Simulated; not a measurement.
# Cl11Hf2VNa, r2SCAN: a self-consistent calculation at fixed positions

Program: an electronic-structure code (development build), plane waves with its own PAW datasets. The cell is a known structure type with other elements put in, at an estimated volume. It was generated, and needn't be a real material.

## Input

Lengths are in Å, energies in eV and positions fractional. Keys for the starting density, mixing and convergence are left out.

```yaml
crystal:
  lattice:
    - [5.729732, 4.253406, 0.0]
    - [5.729732, -4.253406, 0.0]
    - [4.283448, 0.0, -8.743603]
  atoms:
    - { symbol: Cl, position: [0.26589, 0.26589, 0.89111] }
    - { symbol: Cl, position: [0.73411, 0.73411, 0.10889] }
    - { symbol: Hf, position: [0.50282, 0.50282, 0.7662] }
    - { symbol: Hf, position: [0.49718, 0.49718, 0.2338] }
    - { symbol: V, position: [0.0, 0.0, 0.5], spin: 2.0 }
    - { symbol: Cl, position: [0.5, 0.5, 0.5] }
    - { symbol: Cl, position: [0.22143, 0.80249, 0.69197] }
    - { symbol: Cl, position: [0.19751, 0.77857, 0.30803] }
    - { symbol: Cl, position: [0.77857, 0.19751, 0.30803] }
    - { symbol: Cl, position: [0.80249, 0.22143, 0.69197] }
    - { symbol: Cl, position: [0.33117, 0.66883, 0.0] }
    - { symbol: Cl, position: [0.66883, 0.33117, 0.0] }
    - { symbol: Na, position: [0.0, 0.0, 0.0] }
    - { symbol: Cl, position: [0.25288, 0.25288, 0.35132] }
    - { symbol: Cl, position: [0.74712, 0.74712, 0.64868] }
kpoints:
  mp_grid: { grid: [3, 3, 2], shift: [0.0, 0.0, 0.0] }
magnetization:
  spin_polarized: true
scf:
  occupations: { method: gaussian, width: 0.0691 }
hamiltonian:
  pseudopotentials: { kind: paw }
  xc: r2scan
total_charge: 1
basis:
  ecutwfc: 500
```

## Result

- Free energy: -47821.3980 eV per cell, -3188.0932 eV per atom (its zero depends on the PAW datasets)
- Energy extrapolated to zero smearing: -47821.3978 eV per cell
- Valence electrons: 150
- k-points at the start of the run: 8
- Spin: collinear
- Total spin moment of the cell: about 2.0 μB

Electrons near each atom are the smooth valence density's integral over a sphere (radii in Å: Cl 1.28, Hf 1.40, V 1.40, Na 1.40). The spheres may overlap, only waves up to 11 Å⁻¹ are summed, and the values aren't ionic charges. The spin moments are the program's own, from other spheres that don't overlap.

| Atom | Electrons | Spin moment, μB |
|---|---|---|
| Cl 1 | 6.22 | 0.00 |
| Cl 2 | 6.22 | 0.00 |
| Hf 3 | 23.63 | 0.00 |
| Hf 4 | 23.63 | 0.00 |
| V 5 | 11.35 | 2.02 |
| Cl 6 | 6.25 | -0.04 |
| Cl 7 | 6.20 | -0.04 |
| Cl 8 | 6.20 | -0.04 |
| Cl 9 | 6.20 | -0.04 |
| Cl 10 | 6.20 | -0.04 |
| Cl 11 | 6.24 | -0.01 |
| Cl 12 | 6.24 | -0.01 |
| Na 13 | 8.16 | 0.00 |
| Cl 14 | 6.21 | -0.01 |
| Cl 15 | 6.21 | -0.01 |

Long-wave Fourier components of the smooth valence density, as its integral over the cell times exp(-iG·r), in electrons:

| h k l | d, Å | Re | Im |
|---|---|---|---|
| 0 0 1 | 8.744 | 1.07 | 0.00 |
| 0 1 0 | 6.557 | -34.3 | 0.00 |
| 1 0 0 | 6.557 | -34.3 | 0.00 |
| 0 1 1 | 6.136 | -12.9 | 0.00 |
| 1 0 1 | 6.136 | -12.9 | 0.00 |
| 1 1 1 | 5.653 | 0.86 | 0.00 |
| 1 1 0 | 5.146 | 77.9 | 0.00 |
| 0 1 -1 | 4.656 | -7.22 | 0.00 |
| 1 0 -1 | 4.656 | -7.22 | 0.00 |
| 1 1 2 | 4.429 | -26.0 | 0.00 |
| 0 0 2 | 4.372 | -23.8 | 0.00 |
| 1 -1 0 | 4.253 | 60.2 | 0.00 |
| 0 1 2 | 4.225 | 62.0 | 0.00 |
| 1 0 2 | 4.225 | 62.0 | 0.00 |

This state isn't known to be the ground state.
